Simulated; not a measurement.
# Si4Mo4Pr2C2, a composed functional: a self-consistent calculation at fixed positions

Program: an electronic-structure code (development build), plane waves with its own PAW datasets. The cell is a slab in vacuum. It was generated, and needn't be a real material.

## Input

Lengths are in Å, energies in eV and positions fractional. Keys for the starting density, mixing and convergence are left out.

```yaml
crystal:
  lattice:
    - [4.247575, 0.0, 0.0]
    - [0.050599, -5.529937, 0.0]
    - [0.0, 0.0, 18.756626]
  atoms:
    - { symbol: Si, position: [0.514798, 0.270378, 0.176956] }
    - { symbol: Si, position: [0.560178, 0.25773, 0.405946] }
    - { symbol: Si, position: [0.529625, 0.70583, 0.174417] }
    - { symbol: Si, position: [0.540967, 0.709374, 0.40593] }
    - { symbol: Mo, position: [0.013444, 0.992791, 0.176346] }
    - { symbol: Mo, position: [0.030697, 0.982321, 0.405575] }
    - { symbol: Mo, position: [0.497438, 0.015297, 0.058403] }
    - { symbol: Mo, position: [0.547086, 0.002916, 0.289952] }
    - { symbol: Pr, position: [0.015319, 0.49192, 0.056915] }
    - { symbol: Pr, position: [0.021553, 0.484172, 0.29456] }
    - { symbol: C, position: [0.995423, 0.00555, 0.057898] }
    - { symbol: C, position: [0.030015, 0.993322, 0.291339] }
kpoints:
  mp_grid: { grid: [4, 3, 1], shift: [0.0, 0.5, 0.0] }
magnetization:
  spin_polarized: false
scf:
  occupations: { method: fermi_dirac }
  lower_state_search: "off"
hamiltonian:
  pseudopotentials: { kind: paw }
  xc: { exchange: { rpw86: 0.65, rpbe: 0.35 }, correlation: vwn5 }
basis:
  ecutwfc: 420
```

## Result

- Free energy: -37369.4037 eV per cell, -3114.1170 eV per atom (its zero depends on the PAW datasets)
- Energy extrapolated to zero smearing: -37368.9204 eV per cell
- Valence electrons: 106
- k-points at the start of the run: 7
- Spin: not polarised

Electrons near each atom are the smooth valence density's integral over a sphere (radii in Å: Si 1.40, Mo 1.40, Pr 1.40, C 1.06). The spheres may overlap, only waves up to 11 Å⁻¹ are summed, and the values aren't ionic charges.

| Atom | Electrons |
|---|---|
| Si 1 | 3.62 |
| Si 2 | 3.41 |
| Si 3 | 3.51 |
| Si 4 | 3.37 |
| Mo 5 | 12.78 |
| Mo 6 | 12.65 |
| Mo 7 | 12.66 |
| Mo 8 | 12.89 |
| Pr 9 | 10.38 |
| Pr 10 | 10.43 |
| C 11 | 3.79 |
| C 12 | 3.96 |

Long-wave Fourier components of the smooth valence density, as its integral over the cell times exp(-iG·r), in electrons:

| h k l | d, Å | Re | Im |
|---|---|---|---|
| 0 0 1 | 18.757 | 12.2 | -71.3 |
| 0 0 2 | 9.378 | -7.79 | -2.14 |
| 0 0 3 | 6.252 | 16.4 | -19.4 |
| 0 1 0 | 5.530 | 31.6 | -1.19 |
| 0 1 1 | 5.304 | -0.66 | -24.2 |
| 0 1 -1 | 5.304 | 0.48 | 20.1 |
| 0 1 2 | 4.763 | -4.46 | -0.15 |
| 0 1 -2 | 4.763 | -1.99 | -0.22 |
| 0 0 4 | 4.689 | -1.79 | -16.9 |
| 1 0 0 | 4.247 | 14.2 | -0.35 |
| 1 0 1 | 4.143 | -1.39 | -10.8 |
| 1 0 -1 | 4.143 | -2.21 | 9.34 |
| 0 1 3 | 4.142 | -1.37 | -9.30 |
| 0 1 -3 | 4.142 | -2.01 | 6.27 |

This state isn't known to be the ground state.
